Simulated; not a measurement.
# NiO, PBEsol +U: a self-consistent calculation at fixed positions

Program: an electronic-structure code (development build), plane waves with its own PAW datasets. The cell is a known structure type with other elements put in, at an estimated volume. It was generated, and needn't be a real material.

## Input

Lengths are in Å, energies in eV and positions fractional. Keys for the starting density, mixing and convergence are left out.

```yaml
crystal:
  lattice:
    - [0.0, 2.06667949, 2.06667949]
    - [2.06667949, 0.0, 2.06667949]
    - [2.06667949, 2.06667949, 0.0]
  atoms:
    - { symbol: Ni, position: [0.0, 0.0, 0.0], spin: 2.0 }
    - { symbol: O, position: [0.5, 0.5, 0.5] }
kpoints:
  mp_grid: { grid: [7, 7, 7], shift: [0.0, 0.0, 0.0] }
magnetization:
  spin_polarized: true
scf:
  occupations: { method: fermi_dirac }
hamiltonian:
  pseudopotentials: { kind: paw }
  xc: pbesol
  hubbard:
    projectors: all-electron-ortho-atomic
    sites: [{ species: Ni, l: d, u_eff: 2.8 }]
basis:
  ecutwfc: 420
```

## Result

- Free energy: -6363.6671 eV per cell, -3181.8336 eV per atom (its zero depends on the PAW datasets)
- Energy extrapolated to zero smearing: -6363.6655 eV per cell
- Valence electrons: 24
- k-points at the start of the run: 20
- Spin: collinear
- Total spin moment of the cell: about 2.0 μB

Electrons near each atom are the smooth valence density's integral over a sphere (radii in Å: Ni 1.38, O 0.95). The spheres may overlap, only waves up to 11 Å⁻¹ are summed, and the values aren't ionic charges. The spin moments are the program's own, from other spheres that don't overlap.

| Atom | Electrons | Spin moment, μB |
|---|---|---|
| Ni 1 | 17.84 | 1.63 |
| O 2 | 5.71 | 0.30 |

Eigenvalues of the Hubbard occupation matrices (spin up; spin down):

- Ni 1 3d: 1.00 1.00 1.00 1.00 1.00; 0.19 0.19 0.99 0.99 0.99

Long-wave Fourier components of the smooth valence density, as its integral over the cell times exp(-iG·r), in electrons:

| h k l | d, Å | Re | Im |
|---|---|---|---|
| 0 0 1 | 2.386 | 8.20 | 0.00 |
| 0 1 0 | 2.386 | 8.20 | 0.00 |
| 1 0 0 | 2.386 | 8.20 | 0.00 |
| 1 1 1 | 2.386 | 8.20 | 0.00 |
| 0 1 1 | 2.067 | 13.9 | 0.00 |
| 1 0 1 | 2.067 | 13.9 | 0.00 |
| 1 1 0 | 2.067 | 13.9 | 0.00 |
| 1 2 1 | 1.461 | 9.29 | 0.00 |
| 2 1 1 | 1.461 | 9.29 | 0.00 |
| 0 1 -1 | 1.461 | 9.29 | 0.00 |
| 1 0 -1 | 1.461 | 9.29 | 0.00 |
| 1 1 2 | 1.461 | 9.29 | 0.00 |
| 1 -1 0 | 1.461 | 9.29 | 0.00 |
| 0 1 2 | 1.246 | 4.92 | 0.00 |

This state isn't known to be the ground state.
